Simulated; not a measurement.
# Sn4Li8Au4, r2SCAN: a self-consistent calculation at fixed positions

Program: an electronic-structure code (development build), plane waves with its own PAW datasets. The cell is a slab in vacuum. It was generated, and needn't be a real material.

## Input

Lengths are in Å, energies in eV and positions fractional. Keys for the starting density, mixing and convergence are left out.

```yaml
crystal:
  lattice:
    - [4.501954, 0.0, 0.0]
    - [2.354985, 3.925116, 0.0]
    - [0.0, 0.0, 22.669102]
  atoms:
    - { symbol: Sn, position: [0.889183, 0.825187, 0.059852] }
    - { symbol: Sn, position: [0.594374, 0.496451, 0.234916] }
    - { symbol: Sn, position: [0.321951, 0.119749, 0.390482] }
    - { symbol: Sn, position: [0.01169, 0.770094, 0.547004] }
    - { symbol: Li, position: [0.225385, 0.223803, 0.140141] }
    - { symbol: Li, position: [0.983897, 0.795599, 0.305182] }
    - { symbol: Li, position: [0.642007, 0.403292, 0.477216] }
    - { symbol: Li, position: [0.394228, 0.050671, 0.637391] }
    - { symbol: Li, position: [0.554773, 0.485941, 0.107605] }
    - { symbol: Li, position: [0.279895, 0.165532, 0.267299] }
    - { symbol: Li, position: [0.98626, 0.785885, 0.432637] }
    - { symbol: Li, position: [0.751802, 0.402237, 0.596698] }
    - { symbol: Au, position: [0.163941, 0.206773, 0.023056] }
    - { symbol: Au, position: [0.889062, 0.934709, 0.181366] }
    - { symbol: Au, position: [0.625915, 0.492682, 0.354416] }
    - { symbol: Au, position: [0.361896, 0.149036, 0.510255] }
kpoints:
  mp_grid: { grid: [5, 5, 1], shift: [0.0, 0.0, 0.0] }
magnetization:
  spin_polarized: false
scf:
  occupations: { method: gaussian, width: 0.0523 }
  lower_state_search: "off"
hamiltonian:
  pseudopotentials: { kind: paw }
  xc: r2scan
basis:
  ecutwfc: 500
```

## Result

- Free energy: -78454.3895 eV per cell, -4903.3993 eV per atom (its zero depends on the PAW datasets)
- Energy extrapolated to zero smearing: -78454.3850 eV per cell
- Valence electrons: 156
- k-points at the start of the run: 13
- Spin: not polarised

Electrons near each atom are the smooth valence density's integral over a sphere (radii in Å: Sn 1.40, Li 1.40, Au 1.40). The spheres may overlap, only waves up to 11 Å⁻¹ are summed, and the values aren't ionic charges.

| Atom | Electrons |
|---|---|
| Sn 1 | 12.34 |
| Sn 2 | 12.43 |
| Sn 3 | 12.42 |
| Sn 4 | 12.43 |
| Li 5 | 2.81 |
| Li 6 | 2.77 |
| Li 7 | 3.12 |
| Li 8 | 2.39 |
| Li 9 | 2.76 |
| Li 10 | 2.82 |
| Li 11 | 2.86 |
| Li 12 | 2.65 |
| Au 13 | 17.86 |
| Au 14 | 17.98 |
| Au 15 | 18.02 |
| Au 16 | 18.07 |

Long-wave Fourier components of the smooth valence density, as its integral over the cell times exp(-iG·r), in electrons:

| h k l | d, Å | Re | Im |
|---|---|---|---|
| 0 0 1 | 22.669 | -20.6 | -64.7 |
| 0 0 2 | 11.335 | 29.8 | -15.4 |
| 0 0 3 | 7.556 | -2.90 | -5.99 |
| 0 0 4 | 5.667 | 13.9 | -19.6 |
| 0 0 5 | 4.534 | 19.1 | 8.28 |
| 1 1 0 | 3.950 | -8.16 | 3.69 |
| 0 1 0 | 3.925 | 13.0 | -11.4 |
| 1 1 1 | 3.891 | 1.29 | -12.9 |
| 1 1 -1 | 3.891 | 5.09 | 14.7 |
| 0 1 1 | 3.868 | 4.89 | 6.63 |
| 0 1 -1 | 3.868 | 6.20 | 0.03 |
| 1 0 0 | 3.860 | 3.28 | -2.06 |
| 1 0 1 | 3.806 | 39.5 | 11.9 |
| 1 0 -1 | 3.806 | 10.7 | 2.11 |

This state isn't known to be the ground state.
